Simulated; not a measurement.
# V2O2, PBE: a self-consistent calculation at fixed positions

Program: an electronic-structure code (development build), plane waves with its own PAW datasets. The cell is a known structure type with other elements put in, at an estimated volume. It was generated, and needn't be a real material.

## Input

Lengths are in Å, energies in eV and positions fractional. Keys for the starting density, mixing and convergence are left out.

```yaml
crystal:
  lattice:
    - [2.17185973, 2.17185973, 0.0]
    - [-2.17185973, 2.17185973, 0.0]
    - [0.0, 0.0, 4.34371946]
  atoms:
    - { symbol: V, position: [0.0, 0.0, 0.0], spin: 2.0 }
    - { symbol: V, position: [0.5, 0.5, 0.5], spin: 2.0 }
    - { symbol: O, position: [0.0, 0.0, 0.5] }
    - { symbol: O, position: [0.5, 0.5, 0.0] }
kpoints:
  mp_grid: { grid: [6, 6, 4], shift: [0.5, 0.5, 0.0] }
magnetization:
  spin_polarized: true
scf:
  occupations: { method: fermi_dirac }
hamiltonian:
  pseudopotentials: { kind: paw }
  xc: pbe
basis:
  ecutwfc: 420
```

## Result

- Free energy: -6961.0820 eV per cell, -1740.2705 eV per atom (its zero depends on the PAW datasets)
- Energy extrapolated to zero smearing: -6961.0495 eV per cell
- Valence electrons: 38
- k-points at the start of the run: 72 (the crystal's symmetry wasn't imposed)
- Spin: collinear
- Total spin moment of the cell: about 0.0 μB

Electrons near each atom are the smooth valence density's integral over a sphere (radii in Å: V 1.40, O 0.95). The spheres may overlap, only waves up to 11 Å⁻¹ are summed, and the values aren't ionic charges. The spin moments are the program's own, from other spheres that don't overlap.

| Atom | Electrons | Spin moment, μB |
|---|---|---|
| V 1 | 12.33 | -1.87 |
| V 2 | 12.33 | 1.87 |
| O 3 | 5.72 | 0.02 |
| O 4 | 5.72 | -0.02 |

Long-wave Fourier components of the smooth valence density, as its integral over the cell times exp(-iG·r), in electrons:

| h k l | d, Å | Re | Im |
|---|---|---|---|
| 0 1 1 | 2.508 | 6.82 | 0.00 |
| 0 1 -1 | 2.508 | 6.82 | 0.00 |
| 1 0 1 | 2.508 | 6.82 | 0.00 |
| 1 0 -1 | 2.508 | 6.82 | 0.00 |
| 0 0 2 | 2.172 | 19.3 | 0.00 |
| 1 1 0 | 2.172 | 19.4 | 0.00 |
| 1 -1 0 | 2.172 | 19.4 | 0.00 |
| 0 2 0 | 1.536 | 11.7 | 0.00 |
| 1 1 2 | 1.536 | 11.7 | 0.00 |
| 1 1 -2 | 1.536 | 11.7 | 0.00 |
| 1 -1 2 | 1.536 | 11.7 | 0.00 |
| 1 -1 -2 | 1.536 | 11.7 | 0.00 |
| 2 0 0 | 1.536 | 11.7 | 0.00 |
| 0 1 3 | 1.310 | 3.12 | 0.00 |

This state isn't known to be the ground state.
